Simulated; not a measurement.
# CdCl2, r2SCAN: a self-consistent calculation at fixed positions

Program: an electronic-structure code (development build), plane waves with its own PAW datasets. The cell matches entry 1011332 of the Crystallography Open Database, at 1.010 times its volume per atom.

## Input

Lengths are in Å, energies in eV and positions fractional. Keys for the starting density, mixing and convergence are left out.

```yaml
crystal:
  lattice:
    - [1.195884, -3.677282, 0.0]
    - [0.0, 2.033095, -3.289237]
    - [6.251662, 0.0, 0.0]
  atoms:
    - { symbol: Cd, position: [0.0, 0.0, 0.0] }
    - { symbol: Cl, position: [0.5, 0.75, 0.75] }
    - { symbol: Cl, position: [0.5, 0.25, 0.25] }
kpoints:
  mp_grid: { grid: [6, 6, 3], shift: [0.5, 0.0, 0.0] }
magnetization:
  spin_polarized: false
scf:
  occupations: { method: fermi_dirac }
  lower_state_search: "off"
hamiltonian:
  pseudopotentials: { kind: paw }
  xc: r2scan
basis:
  ecutwfc: 500
```

## Result

- Free energy: -10439.3333 eV per cell, -3479.7778 eV per atom (its zero depends on the PAW datasets)
- Energy extrapolated to zero smearing: -10439.3333 eV per cell
- Valence electrons: 34
- k-points at the start of the run: 33
- Spin: not polarised

Electrons near each atom are the smooth valence density's integral over a sphere (radii in Å: Cd 1.40, Cl 1.28). The spheres may overlap, only waves up to 11 Å⁻¹ are summed, and the values aren't ionic charges.

| Atom | Electrons |
|---|---|
| Cd 1 | 18.53 |
| Cl 2 | 6.22 |
| Cl 3 | 6.22 |

Long-wave Fourier components of the smooth valence density, as its integral over the cell times exp(-iG·r), in electrons:

| h k l | d, Å | Re | Im |
|---|---|---|---|
| 0 0 1 | 5.839 | 17.5 | 0.00 |
| 0 1 0 | 3.289 | 14.2 | 0.00 |
| 1 0 1 | 3.289 | 14.2 | 0.00 |
| 1 -1 0 | 3.289 | 14.2 | 0.00 |
| 0 1 1 | 3.128 | 6.34 | 0.00 |
| 1 0 0 | 3.128 | 6.34 | 0.00 |
| 1 -1 1 | 3.128 | 6.34 | 0.00 |
| 0 0 2 | 2.920 | 6.52 | 0.00 |
| 0 1 -1 | 2.660 | 18.1 | 0.00 |
| 1 0 2 | 2.660 | 18.1 | 0.00 |
| 1 -1 -1 | 2.660 | 18.1 | 0.00 |
| 1 0 -1 | 2.421 | 11.3 | 0.00 |
| 0 1 2 | 2.421 | 11.3 | 0.00 |
| 1 -1 2 | 2.421 | 11.3 | 0.00 |

This state isn't known to be the ground state.
